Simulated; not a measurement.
# Mn2S4Cs4, PBE +U: a self-consistent calculation at fixed positions

Program: an electronic-structure code (development build), plane waves with its own PAW datasets. The cell is strained, with displaced atoms. It was generated, and needn't be a real material.

## Input

Lengths are in Å, energies in eV and positions fractional. Keys for the starting density, mixing and convergence are left out.

```yaml
crystal:
  lattice:
    - [-0.022347, -0.013083, 6.295233]
    - [7.48124, -0.029294, -0.026441]
    - [3.725196, 6.809573, -3.174892]
  symmetry: { detect: false, time_reversal: true }
  atoms:
    - { symbol: Mn, position: [0.281484, 0.953822, 0.050345], spin: 4.5 }
    - { symbol: Mn, position: [0.75739, 0.971643, 0.015913], spin: 4.5 }
    - { symbol: S, position: [0.828072, 0.320486, 0.751111] }
    - { symbol: S, position: [0.107699, 0.761221, 0.13882] }
    - { symbol: S, position: [0.588174, 0.090474, 0.179657] }
    - { symbol: S, position: [0.430036, 0.923141, 0.789989] }
    - { symbol: Cs, position: [0.124879, 0.188693, 0.29928] }
    - { symbol: Cs, position: [0.790038, 0.854281, 0.665343] }
    - { symbol: Cs, position: [0.381617, 0.483296, 0.68062] }
    - { symbol: Cs, position: [0.653297, 0.490692, 0.325237] }
kpoints:
  mp_grid: { grid: [3, 3, 3], shift: [0.0, 0.5, 0.0] }
magnetization:
  spin_polarized: true
scf:
  occupations: { method: cold, width: 0.0316 }
  lower_state_search: standard
hamiltonian:
  pseudopotentials: { kind: paw }
  xc: pbe
  hubbard:
    projectors: all-electron-ortho-atomic
    sites:
      - { species: Mn, l: d, u_eff: 5.43 }
      - { species: S, l: p, u_eff: 0.0 }
    v: [{ species: [Mn, S], l: [d, p], v: 0.28, r_cut: 2.237 }]
basis:
  ecutwfc: 420
```

## Result

- Free energy: -34092.3631 eV per cell, -3409.2363 eV per atom (its zero depends on the PAW datasets)
- Energy extrapolated to zero smearing: -34092.3631 eV per cell
- Valence electrons: 90
- k-points at the start of the run: 14
- Spin: collinear
- Total spin moment of the cell: about 0.0 μB

Electrons near each atom are the smooth valence density's integral over a sphere (radii in Å: Mn 1.40, S 1.32, Cs 1.40). The spheres may overlap, only waves up to 11 Å⁻¹ are summed, and the values aren't ionic charges. The spin moments are the program's own, from other spheres that don't overlap.

| Atom | Electrons | Spin moment, μB |
|---|---|---|
| Mn 1 | 14.71 | 3.54 |
| Mn 2 | 14.12 | -4.17 |
| S 3 | 5.32 | 0.01 |
| S 4 | 5.98 | 0.01 |
| S 5 | 5.43 | 0.01 |
| S 6 | 5.36 | 0.01 |
| Cs 7 | 6.70 | 0.00 |
| Cs 8 | 6.73 | 0.00 |
| Cs 9 | 6.74 | 0.00 |
| Cs 10 | 6.73 | 0.00 |

Long-wave Fourier components of the smooth valence density, as its integral over the cell times exp(-iG·r), in electrons:

| h k l | d, Å | Re | Im |
|---|---|---|---|
| 0 0 1 | 6.817 | 21.8 | -4.23 |
| 0 1 0 | 6.580 | 26.6 | 4.31 |
| 0 1 1 | 6.537 | 26.9 | 2.06 |
| 1 0 -1 | 5.724 | 5.30 | 1.39 |
| 1 0 0 | 5.706 | -6.77 | 4.67 |
| 1 -1 -1 | 4.834 | -2.35 | -1.42 |
| 1 1 0 | 4.800 | 2.16 | -0.90 |
| 1 -1 0 | 3.947 | -2.40 | 0.63 |
| 1 1 -1 | 3.940 | 3.74 | 3.77 |
| 1 -1 -2 | 3.940 | 0.51 | -2.56 |
| 1 1 1 | 3.910 | -5.00 | 1.37 |
| 0 1 -1 | 3.898 | 29.3 | 12.6 |
| 0 1 2 | 3.871 | 28.7 | -2.24 |
| 0 2 1 | 3.740 | 3.45 | 6.90 |

This state isn't known to be the ground state.
